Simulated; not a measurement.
# YHg, HSE06 with spin-orbit coupling: a self-consistent calculation at fixed positions

Program: an electronic-structure code (development build), plane waves with its own PAW datasets. The cell is a known structure type with other elements put in, at an estimated volume. It was generated, and needn't be a real material.

## Input

Lengths are in Å, energies in eV and positions fractional. Keys for the starting density, mixing and convergence are left out.

```yaml
crystal:
  lattice:
    - [3.667483, 0.0, 0.0]
    - [0.0, 3.667483, 0.0]
    - [0.0, 0.0, 3.667483]
  atoms:
    - { symbol: "Y", position: [0.5, 0.5, 0.5] }
    - { symbol: Hg, position: [0.0, 0.0, 0.0] }
kpoints:
  mp_grid: { grid: [3, 3, 3], shift: [0, 0, 0] }
magnetization:
  noncollinear: true
  spin_orbit: true
scf:
  occupations: { method: fermi_dirac, width: 0.1452 }
hamiltonian:
  pseudopotentials: { kind: paw_fr }
  xc: hse06
basis:
  ecutwfc: 420
```

## Result

The hybrid ran on the mesh above. Its free energy and density were then corrected to a 5×5×5 mesh, by adding the change that a PBE run showed between the two meshes.

- Free energy: -17683.5119 eV per cell, -8841.7560 eV per atom (its zero depends on the PAW datasets)
- Valence electrons: 31
- k-points at the start of the run: 4
- Spin: spinor wavefunctions, with every site's spin moment under 0.01 μB

Electrons near each atom are the smooth valence density's integral over a sphere (radii in Å: Y 1.40, Hg 1.40). The spheres may overlap, only waves up to 11 Å⁻¹ are summed, and the values aren't ionic charges.

| Atom | Electrons |
|---|---|
| Y 1 | 8.78 |
| Hg 2 | 18.74 |

Long-wave Fourier components of the smooth valence density, as its integral over the cell times exp(-iG·r), in electrons:

| h k l | d, Å | Re | Im |
|---|---|---|---|
| 0 0 1 | 3.667 | 8.12 | 0.00 |
| 0 1 0 | 3.667 | 8.12 | 0.00 |
| 1 0 0 | 3.667 | 8.12 | 0.00 |
| 0 1 1 | 2.593 | 15.2 | 0.00 |
| 0 1 -1 | 2.593 | 15.2 | 0.00 |
| 1 0 1 | 2.593 | 15.2 | 0.00 |
| 1 0 -1 | 2.593 | 15.2 | 0.00 |
| 1 1 0 | 2.593 | 15.2 | 0.00 |
| 1 -1 0 | 2.593 | 15.2 | 0.00 |
| 1 1 1 | 2.117 | 5.11 | 0.00 |
| 1 1 -1 | 2.117 | 5.11 | 0.00 |
| 1 -1 1 | 2.117 | 5.11 | 0.00 |
| 1 -1 -1 | 2.117 | 5.11 | 0.00 |
| 0 0 2 | 1.834 | 8.99 | 0.00 |

This state isn't known to be the ground state.
